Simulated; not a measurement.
# Br8Be4, PBE: a self-consistent calculation at fixed positions

Program: an electronic-structure code (development build), plane waves with its own PAW datasets. The cell is a slab in vacuum. It was generated, and needn't be a real material.

## Input

Lengths are in Å, energies in eV and positions fractional. Keys for the starting density, mixing and convergence are left out.

```yaml
crystal:
  lattice:
    - [5.491753, 0.0, 0.0]
    - [2.846537, 5.878221, 0.0]
    - [0.0, 0.0, 25.70813582]
  atoms:
    - { symbol: Br, position: [0.2978, 0.854547, 0.46945243] }
    - { symbol: Br, position: [0.524811, 0.43432, 0.66518129] }
    - { symbol: Br, position: [0.025135, 0.506445, 0.41921363] }
    - { symbol: Br, position: [0.241509, 0.064883, 0.61159539] }
    - { symbol: Br, position: [0.352908, 0.734204, 0.33063463] }
    - { symbol: Br, position: [0.583398, 0.303191, 0.52309887] }
    - { symbol: Br, position: [0.732917, 0.101065, 0.37177357] }
    - { symbol: Br, position: [0.961587, 0.66127, 0.55653028] }
    - { symbol: Be, position: [0.199159, 0.563861, 0.50604757] }
    - { symbol: Be, position: [0.454028, 0.146723, 0.66936537] }
    - { symbol: Be, position: [0.075307, 0.772984, 0.39509703] }
    - { symbol: Be, position: [0.398257, 0.317011, 0.59479765] }
kpoints:
  mp_grid: { grid: [4, 3, 1], shift: [0.0, 0.5, 0.0] }
magnetization:
  spin_polarized: false
scf:
  occupations: { method: cold, width: 0.1921 }
  lower_state_search: "off"
hamiltonian:
  pseudopotentials: { kind: paw }
  xc: pbe
efield:
  axis: 3
  dipole_correction: true
  amplitude: -0.297
basis:
  ecutwfc: 420
```

## Result

- Free energy: -22641.2153 eV per cell, -1886.7679 eV per atom (its zero depends on the PAW datasets)
- Energy extrapolated to zero smearing: -22641.1915 eV per cell
- Valence electrons: 64
- k-points at the start of the run: 7
- Spin: not polarised

Electrons near each atom are the smooth valence density's integral over a sphere (radii in Å: Br 1.40, Be 1.31). The spheres may overlap, only waves up to 11 Å⁻¹ are summed, and the values aren't ionic charges.

| Atom | Electrons |
|---|---|
| Br 1 | 6.09 |
| Br 2 | 6.14 |
| Br 3 | 6.16 |
| Br 4 | 6.12 |
| Br 5 | 5.95 |
| Br 6 | 6.20 |
| Br 7 | 5.96 |
| Br 8 | 6.31 |
| Be 9 | 2.72 |
| Be 10 | 1.96 |
| Be 11 | 2.25 |
| Be 12 | 2.14 |

Long-wave Fourier components of the smooth valence density, as its integral over the cell times exp(-iG·r), in electrons:

| h k l | d, Å | Re | Im |
|---|---|---|---|
| 0 0 1 | 25.708 | -49.1 | -0.26 |
| 0 0 2 | 12.854 | 17.2 | 0.38 |
| 0 0 3 | 8.569 | 6.99 | 0.18 |
| 0 0 4 | 6.427 | -10.8 | -1.51 |
| 0 1 0 | 5.878 | -3.63 | 1.62 |
| 0 1 1 | 5.730 | 11.1 | -4.31 |
| 0 1 -1 | 5.730 | -5.09 | 1.26 |
| 0 1 2 | 5.346 | -10.6 | 4.19 |
| 0 1 -2 | 5.346 | 6.40 | -0.81 |
| 0 0 5 | 5.142 | 1.71 | 2.84 |
| 1 1 0 | 5.008 | 7.67 | 5.97 |
| 1 0 0 | 4.943 | -4.87 | -7.83 |
| 1 1 1 | 4.916 | -3.75 | -8.06 |
| 1 1 -1 | 4.916 | -3.90 | -2.48 |

This state isn't known to be the ground state.
